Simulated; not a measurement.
# Al2HgAu4, r2SCAN: a self-consistent calculation at fixed positions

Program: an electronic-structure code (development build), plane waves with its own PAW datasets. The cell is a known structure type with other elements put in, at an estimated volume. It was generated, and needn't be a real material.

## Input

Lengths are in Å, energies in eV and positions fractional. Keys for the starting density, mixing and convergence are left out.

```yaml
crystal:
  lattice:
    - [0.0, 5.388867, 0.0]
    - [5.388867, 0.0, 0.0]
    - [2.694434, 2.694434, -5.037334]
  atoms:
    - { symbol: Al, position: [0.5, 0.5, 0.0] }
    - { symbol: Hg, position: [0.0, 0.0, 0.0] }
    - { symbol: Al, position: [0.75, 0.25, 0.5] }
    - { symbol: Au, position: [0.397, 0.417, 0.726] }
    - { symbol: Au, position: [0.583, 0.123, 0.274] }
    - { symbol: Au, position: [0.877, 0.857, 0.726] }
    - { symbol: Au, position: [0.143, 0.603, 0.274] }
kpoints:
  mp_grid: { grid: [4, 4, 4], shift: [0.0, 0.0, 0.0] }
magnetization:
  spin_polarized: false
scf:
  occupations: { method: fermi_dirac, width: 0.0183 }
  lower_state_search: "off"
hamiltonian:
  pseudopotentials: { kind: paw }
  xc: r2scan
basis:
  ecutwfc: 500
```

## Result

- Free energy: -67559.0257 eV per cell, -9651.2894 eV per atom (its zero depends on the PAW datasets)
- Energy extrapolated to zero smearing: -67559.0235 eV per cell
- Valence electrons: 102
- k-points at the start of the run: 14
- Spin: not polarised

Electrons near each atom are the smooth valence density's integral over a sphere (radii in Å: Al 1.40, Hg 1.40, Au 1.40). The spheres may overlap, only waves up to 11 Å⁻¹ are summed, and the values aren't ionic charges.

| Atom | Electrons |
|---|---|
| Al 1 | 3.32 |
| Hg 2 | 19.04 |
| Al 3 | 2.96 |
| Au 4 | 18.14 |
| Au 5 | 18.14 |
| Au 6 | 18.14 |
| Au 7 | 18.14 |

Long-wave Fourier components of the smooth valence density, as its integral over the cell times exp(-iG·r), in electrons:

| h k l | d, Å | Re | Im |
|---|---|---|---|
| 0 0 1 | 5.037 | 7.22 | 0.00 |
| 0 1 0 | 4.752 | 9.67 | 1.31 |
| 0 1 1 | 4.752 | 9.67 | -1.31 |
| 1 0 0 | 4.752 | 9.67 | -1.31 |
| 1 0 1 | 4.752 | 9.67 | 1.31 |
| 1 1 1 | 3.811 | 15.5 | 0.00 |
| 1 -1 0 | 3.811 | 15.5 | 0.00 |
| 1 1 0 | 3.039 | 13.6 | 45.9 |
| 1 1 2 | 3.039 | 13.6 | -45.9 |
| 1 -1 1 | 3.039 | 13.6 | 45.9 |
| 1 -1 -1 | 3.039 | 13.6 | -45.9 |
| 0 1 2 | 2.850 | 16.4 | -1.76 |
| 0 1 -1 | 2.850 | 16.4 | 1.76 |
| 1 0 2 | 2.850 | 16.4 | 1.76 |

This state isn't known to be the ground state.
